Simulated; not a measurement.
# Y2Co2SiC, HSE06: a self-consistent calculation at fixed positions

Program: an electronic-structure code (development build), plane waves with its own PAW datasets. The cell is a known structure type with other elements put in, at an estimated volume. It was generated, and needn't be a real material.

## Input

Lengths are in Å, energies in eV and positions fractional. Keys for the starting density, mixing and convergence are left out.

```yaml
crystal:
  lattice:
    - [-1.955074, 2.982553, 4.390576]
    - [3.910147, 0.0, 0.0]
    - [1.955074, 2.982553, -4.390576]
  atoms:
    - { symbol: "Y", position: [0.30991, 0.80991, 0.69009], spin: 0.0 }
    - { symbol: "Y", position: [0.69009, 0.19009, 0.30991], spin: 0.0 }
    - { symbol: Co, position: [0.7956, 0.5, 0.7956], spin: 3.0 }
    - { symbol: Co, position: [0.2044, 0.5, 0.2044], spin: -3.0 }
    - { symbol: Si, position: [0.0, 0.0, 0.0], spin: 0.0 }
    - { symbol: C, position: [0.5, 0.5, 0.5], spin: 0.0 }
kpoints:
  mp_grid: { grid: [4, 5, 4], shift: [0, 0, 0] }
magnetization:
  spin_polarized: true
scf:
  occupations: { method: fermi_dirac }
hamiltonian:
  pseudopotentials: { kind: paw }
  xc: hse06
basis:
  ecutwfc: 420
```

## Result

- Free energy: -18840.0994 eV per cell, -3140.0166 eV per atom (its zero depends on the PAW datasets)
- Energy extrapolated to zero smearing: -18840.0571 eV per cell
- Valence electrons: 64
- k-points at the start of the run: 27
- Spin: collinear
- Total spin moment of the cell: about 0.0 μB

Electrons near each atom are the smooth valence density's integral over a sphere (radii in Å: Y 1.40, Co 1.39, Si 1.40, C 1.06). The spheres may overlap, only waves up to 11 Å⁻¹ are summed, and the values aren't ionic charges. The spin moments are the program's own, from other spheres that don't overlap.

| Atom | Electrons | Spin moment, μB |
|---|---|---|
| Y 1 | 8.84 | 0.00 |
| Y 2 | 8.84 | 0.00 |
| Co 3 | 17.37 | 1.34 |
| Co 4 | 17.37 | -1.34 |
| Si 5 | 3.62 | 0.00 |
| C 6 | 4.07 | 0.00 |

Long-wave Fourier components of the smooth valence density, as its integral over the cell times exp(-iG·r), in electrons:

| h k l | d, Å | Re | Im |
|---|---|---|---|
| 0 0 1 | 4.934 | 1.89 | 0.00 |
| 1 0 0 | 4.934 | 1.89 | 0.00 |
| 1 0 -1 | 4.391 | 24.0 | 0.00 |
| 0 1 0 | 3.572 | -23.9 | 0.01 |
| 1 -1 -1 | 3.572 | -23.9 | -0.01 |
| 0 1 1 | 3.270 | -14.9 | 0.00 |
| 1 -1 0 | 3.270 | -14.9 | 0.00 |
| 1 0 1 | 2.983 | -7.35 | 0.00 |
| 1 0 -2 | 2.628 | 13.2 | 0.00 |
| 2 0 -1 | 2.628 | 13.2 | 0.00 |
| 0 1 -1 | 2.623 | 2.54 | -0.04 |
| 1 1 0 | 2.623 | 2.54 | -0.04 |
| 1 -1 -2 | 2.623 | 2.54 | 0.04 |
| 2 -1 -1 | 2.623 | 2.54 | 0.04 |

This state isn't known to be the ground state.
